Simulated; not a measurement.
# Ni4Sb2F4, a composed functional: a self-consistent calculation at fixed positions

Program: an electronic-structure code (development build), plane waves with its own PAW datasets. The cell is a known structure type with other elements put in, at an estimated volume. It was generated, and needn't be a real material.

## Input

Lengths are in Å, energies in eV and positions fractional. Keys for the starting density, mixing and convergence are left out.

```yaml
crystal:
  lattice:
    - [1.657364, 2.870635, 0.0]
    - [-1.657364, 2.870635, 0.0]
    - [0.0, 0.0, 13.297915]
  atoms:
    - { symbol: Ni, position: [0.0, 0.0, 0.1657] }
    - { symbol: Ni, position: [0.0, 0.0, 0.6657] }
    - { symbol: Ni, position: [0.0, 0.0, 0.3343] }
    - { symbol: Ni, position: [0.0, 0.0, 0.8343] }
    - { symbol: Sb, position: [0.33333, 0.33334, 0.25] }
    - { symbol: Sb, position: [0.66666, 0.66667, 0.75] }
    - { symbol: F, position: [0.33333, 0.33334, 0.58704] }
    - { symbol: F, position: [0.66666, 0.66667, 0.08704] }
    - { symbol: F, position: [0.33333, 0.33334, 0.91296] }
    - { symbol: F, position: [0.66667, 0.66667, 0.41296] }
kpoints:
  mp_grid: { grid: [6, 6, 2], shift: [0.0, 0.0, 0.5] }
magnetization:
  spin_polarized: false
scf:
  occupations: { method: fermi_dirac }
  lower_state_search: "off"
hamiltonian:
  pseudopotentials: { kind: paw }
  xc: { exchange: r2scan, correlation: pbe }
basis:
  ecutwfc: 500
```

## Result

- Free energy: -39606.9838 eV per cell, -3960.6984 eV per atom (its zero depends on the PAW datasets)
- Energy extrapolated to zero smearing: -39606.9141 eV per cell
- Valence electrons: 130
- k-points at the start of the run: 7
- Spin: not polarised

Electrons near each atom are the smooth valence density's integral over a sphere (radii in Å: Ni 1.38, Sb 1.40, F 0.96). The spheres may overlap, only waves up to 11 Å⁻¹ are summed, and the values aren't ionic charges.

| Atom | Electrons |
|---|---|
| Ni 1 | 18.46 |
| Ni 2 | 18.46 |
| Ni 3 | 18.46 |
| Ni 4 | 18.46 |
| Sb 5 | 14.18 |
| Sb 6 | 14.18 |
| F 7 | 6.71 |
| F 8 | 6.71 |
| F 9 | 6.71 |
| F 10 | 6.71 |

Long-wave Fourier components of the smooth valence density, as its integral over the cell times exp(-iG·r), in electrons:

| h k l | d, Å | Re | Im |
|---|---|---|---|
| 0 0 2 | 6.649 | -46.9 | 0.00 |
| 0 0 4 | 3.325 | -22.8 | 0.00 |
| 0 1 0 | 2.871 | 34.1 | 0.00 |
| 1 1 0 | 2.871 | 34.1 | 0.00 |
| 1 0 0 | 2.871 | 34.1 | 0.00 |
| 0 1 1 | 2.806 | -5.06 | 0.00 |
| 0 1 -1 | 2.806 | 5.06 | 0.00 |
| 1 1 1 | 2.806 | 5.06 | 0.00 |
| 1 1 -1 | 2.806 | -5.06 | 0.00 |
| 1 0 1 | 2.806 | -5.06 | 0.00 |
| 1 0 -1 | 2.806 | 5.06 | 0.00 |
| 0 1 2 | 2.635 | -22.2 | 0.00 |
| 0 1 -2 | 2.635 | -22.2 | 0.00 |
| 1 1 2 | 2.635 | -22.2 | 0.00 |

This state isn't known to be the ground state.
